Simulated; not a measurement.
# Y2Cu2O2S2, PBEsol: a self-consistent calculation at fixed positions

Program: an electronic-structure code (development build), plane waves with its own PAW datasets. The cell is a known structure type with other elements put in, then strained and with its atoms displaced. It was generated, and needn't be a real material.

## Input

Lengths are in Å, energies in eV and positions fractional. Keys for the starting density, mixing and convergence are left out.

```yaml
crystal:
  lattice:
    - [3.970239, -0.028996, 0.042324]
    - [-0.028996, 3.942781, -0.005296]
    - [0.091008, -0.011387, 8.192898]
  atoms:
    - { symbol: "Y", position: [0.251164, 0.25561, 0.146757] }
    - { symbol: "Y", position: [0.753003, 0.749405, 0.855031] }
    - { symbol: Cu, position: [0.248308, 0.738792, 0.500517] }
    - { symbol: Cu, position: [0.754035, 0.253504, 0.49817] }
    - { symbol: O, position: [0.244187, 0.751366, 0.99902] }
    - { symbol: O, position: [0.745976, 0.248233, 0.00014] }
    - { symbol: S, position: [0.247572, 0.247195, 0.663824] }
    - { symbol: S, position: [0.75319, 0.759757, 0.33409] }
kpoints:
  mp_grid: { grid: [5, 5, 3], shift: [0.5, 0.0, 0.0] }
magnetization:
  spin_polarized: false
scf:
  occupations: { method: fermi_dirac }
  lower_state_search: "off"
hamiltonian:
  pseudopotentials: { kind: paw }
  xc: pbesol
basis:
  ecutwfc: 420
```

## Result

- Free energy: -23670.2129 eV per cell, -2958.7766 eV per atom (its zero depends on the PAW datasets)
- Energy extrapolated to zero smearing: -23670.2128 eV per cell
- Valence electrons: 84
- k-points at the start of the run: 38
- Spin: not polarised

Electrons near each atom are the smooth valence density's integral over a sphere (radii in Å: Y 1.40, Cu 1.40, O 0.95, S 1.32). The spheres may overlap, only waves up to 11 Å⁻¹ are summed, and the values aren't ionic charges.

| Atom | Electrons |
|---|---|
| Y 1 | 8.82 |
| Y 2 | 8.84 |
| Cu 3 | 18.64 |
| Cu 4 | 18.64 |
| O 5 | 5.67 |
| O 6 | 5.67 |
| S 7 | 5.42 |
| S 8 | 5.42 |

Long-wave Fourier components of the smooth valence density, as its integral over the cell times exp(-iG·r), in electrons:

| h k l | d, Å | Re | Im |
|---|---|---|---|
| 0 0 1 | 8.191 | -18.5 | -0.22 |
| 0 0 2 | 4.096 | 35.8 | 0.32 |
| 1 0 0 | 3.969 | 0.87 | 0.00 |
| 0 1 0 | 3.942 | -1.36 | -0.04 |
| 1 0 1 | 3.603 | -4.28 | 0.21 |
| 0 1 -1 | 3.556 | 5.52 | 0.11 |
| 0 1 1 | 3.549 | -3.00 | 0.16 |
| 1 0 -1 | 3.542 | 3.19 | -0.01 |
| 1 0 2 | 2.882 | -13.8 | 0.19 |
| 0 1 -2 | 2.844 | 12.0 | -0.21 |
| 0 1 2 | 2.837 | -14.5 | 0.26 |
| 1 0 -2 | 2.820 | 14.3 | -0.09 |
| 1 -1 0 | 2.818 | -22.6 | 0.76 |
| 1 1 0 | 2.777 | 22.6 | 1.14 |

This state isn't known to be the ground state.
